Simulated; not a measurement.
# Cr2O4, PBE +U: a self-consistent calculation at fixed positions

Program: an electronic-structure code (development build), plane waves with its own PAW datasets. The cell is a known structure type with other elements put in, at an estimated volume. It was generated, and needn't be a real material.

## Input

Lengths are in Å, energies in eV and positions fractional. Keys for the starting density, mixing and convergence are left out.

```yaml
crystal:
  lattice:
    - [4.58310102, 0.0, 0.0]
    - [0.0, 4.58310102, 0.0]
    - [0.0, 0.0, 3.01270914]
  atoms:
    - { symbol: Cr, position: [0.0, 0.0, 0.0], spin: 3.0 }
    - { symbol: Cr, position: [0.5, 0.5, 0.5], spin: 3.0 }
    - { symbol: O, position: [0.304, 0.304, 0.0] }
    - { symbol: O, position: [0.696, 0.696, 0.0] }
    - { symbol: O, position: [0.804, 0.196, 0.5] }
    - { symbol: O, position: [0.196, 0.804, 0.5] }
kpoints:
  mp_grid: { grid: [4, 4, 6], shift: [0.0, 0.0, 0.5] }
magnetization:
  spin_polarized: true
scf:
  occupations: { method: fermi_dirac }
hamiltonian:
  pseudopotentials: { kind: paw }
  xc: pbe
  hubbard:
    sites: [{ species: Cr, l: d, u_eff: 2.41 }]
    projectors: all-electron-ortho-atomic
basis:
  ecutwfc: 420
```

## Result

- Free energy: -9022.5905 eV per cell, -1503.7651 eV per atom (its zero depends on the PAW datasets)
- Energy extrapolated to zero smearing: -9022.5652 eV per cell
- Valence electrons: 52
- k-points at the start of the run: 18
- Spin: collinear
- Total spin moment of the cell: about 4.0 μB

Electrons near each atom are the smooth valence density's integral over a sphere (radii in Å: Cr 1.40, O 0.95). The spheres may overlap, only waves up to 11 Å⁻¹ are summed, and the values aren't ionic charges. The spin moments are the program's own, from other spheres that don't overlap.

| Atom | Electrons | Spin moment, μB |
|---|---|---|
| Cr 1 | 14.05 | 2.09 |
| Cr 2 | 14.05 | 2.09 |
| O 3 | 5.66 | -0.25 |
| O 4 | 5.66 | -0.25 |
| O 5 | 5.66 | -0.25 |
| O 6 | 5.66 | -0.25 |

Long-wave Fourier components of the smooth valence density, as its integral over the cell times exp(-iG·r), in electrons:

| h k l | d, Å | Re | Im |
|---|---|---|---|
| 1 1 0 | 3.241 | 21.3 | 0.00 |
| 1 -1 0 | 3.241 | 21.3 | 0.00 |
| 0 1 1 | 2.518 | 11.0 | 0.00 |
| 0 1 -1 | 2.518 | 11.0 | 0.00 |
| 1 0 1 | 2.518 | 11.0 | 0.00 |
| 1 0 -1 | 2.518 | 11.0 | 0.00 |
| 0 2 0 | 2.292 | 4.04 | 0.00 |
| 2 0 0 | 2.292 | 4.04 | 0.00 |
| 1 1 1 | 2.207 | -12.1 | 0.00 |
| 1 1 -1 | 2.207 | -12.1 | 0.00 |
| 1 -1 1 | 2.207 | 12.1 | 0.00 |
| 1 -1 -1 | 2.207 | 12.1 | 0.00 |
| 1 2 0 | 2.050 | 7.39 | 0.00 |
| 1 -2 0 | 2.050 | -7.39 | 0.00 |

This state isn't known to be the ground state.
